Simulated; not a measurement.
# Th2Mg4, r2SCAN: a self-consistent calculation at fixed positions

Program: an electronic-structure code (development build), plane waves with its own PAW datasets. The cell is strained, with displaced atoms. It was generated, and needn't be a real material.

## Input

Lengths are in Å, energies in eV and positions fractional. Keys for the starting density, mixing and convergence are left out.

```yaml
crystal:
  lattice:
    - [-0.009132, 4.270934, 4.249591]
    - [4.380861, -0.067307, 4.307766]
    - [4.359224, 4.307471, -0.045669]
  atoms:
    - { symbol: Th, position: [0.027031, 0.025011, 0.014909] }
    - { symbol: Th, position: [0.160483, 0.266745, 0.267499] }
    - { symbol: Mg, position: [0.643247, 0.662132, 0.625623] }
    - { symbol: Mg, position: [0.137065, 0.652481, 0.609687] }
    - { symbol: Mg, position: [0.609448, 0.607687, 0.09519] }
    - { symbol: Mg, position: [0.653413, 0.115153, 0.657223] }
kpoints:
  mp_grid: { grid: [4, 4, 4], shift: [0.5, 0.5, 0.0] }
magnetization:
  spin_polarized: false
scf:
  occupations: { method: gaussian, width: 0.1366 }
  lower_state_search: "off"
hamiltonian:
  pseudopotentials: { kind: paw }
  xc: r2scan
basis:
  ecutwfc: 500
```

## Result

- Free energy: -34193.7976 eV per cell, -5698.9663 eV per atom (its zero depends on the PAW datasets)
- Energy extrapolated to zero smearing: -34193.7736 eV per cell
- Valence electrons: 64
- k-points at the start of the run: 32
- Spin: not polarised

Electrons near each atom are the smooth valence density's integral over a sphere (radii in Å: Th 1.40, Mg 1.40). The spheres may overlap, only waves up to 11 Å⁻¹ are summed, and the values aren't ionic charges.

| Atom | Electrons |
|---|---|
| Th 1 | 8.50 |
| Th 2 | 8.51 |
| Mg 3 | 8.96 |
| Mg 4 | 8.96 |
| Mg 5 | 9.01 |
| Mg 6 | 8.99 |

Long-wave Fourier components of the smooth valence density, as its integral over the cell times exp(-iG·r), in electrons:

| h k l | d, Å | Re | Im |
|---|---|---|---|
| 0 1 0 | 5.060 | -2.86 | 5.13 |
| 0 0 1 | 5.027 | -3.49 | 5.52 |
| 1 0 0 | 4.969 | 0.40 | 4.95 |
| 1 1 1 | 4.955 | -5.80 | -9.30 |
| 0 1 1 | 4.375 | -3.89 | -0.45 |
| 1 0 1 | 4.322 | -6.10 | -4.42 |
| 1 1 0 | 4.301 | 2.24 | -4.80 |
| 0 1 -1 | 3.086 | 7.61 | -5.09 |
| 1 -1 0 | 3.085 | 7.09 | 4.16 |
| 1 2 1 | 3.071 | 7.02 | 5.80 |
| 1 1 2 | 3.064 | 7.63 | -6.38 |
| 1 0 -1 | 3.063 | 6.87 | 3.31 |
| 2 1 1 | 3.012 | 4.45 | 5.59 |
| 0 2 1 | 2.644 | 18.0 | 5.18 |

This state isn't known to be the ground state.
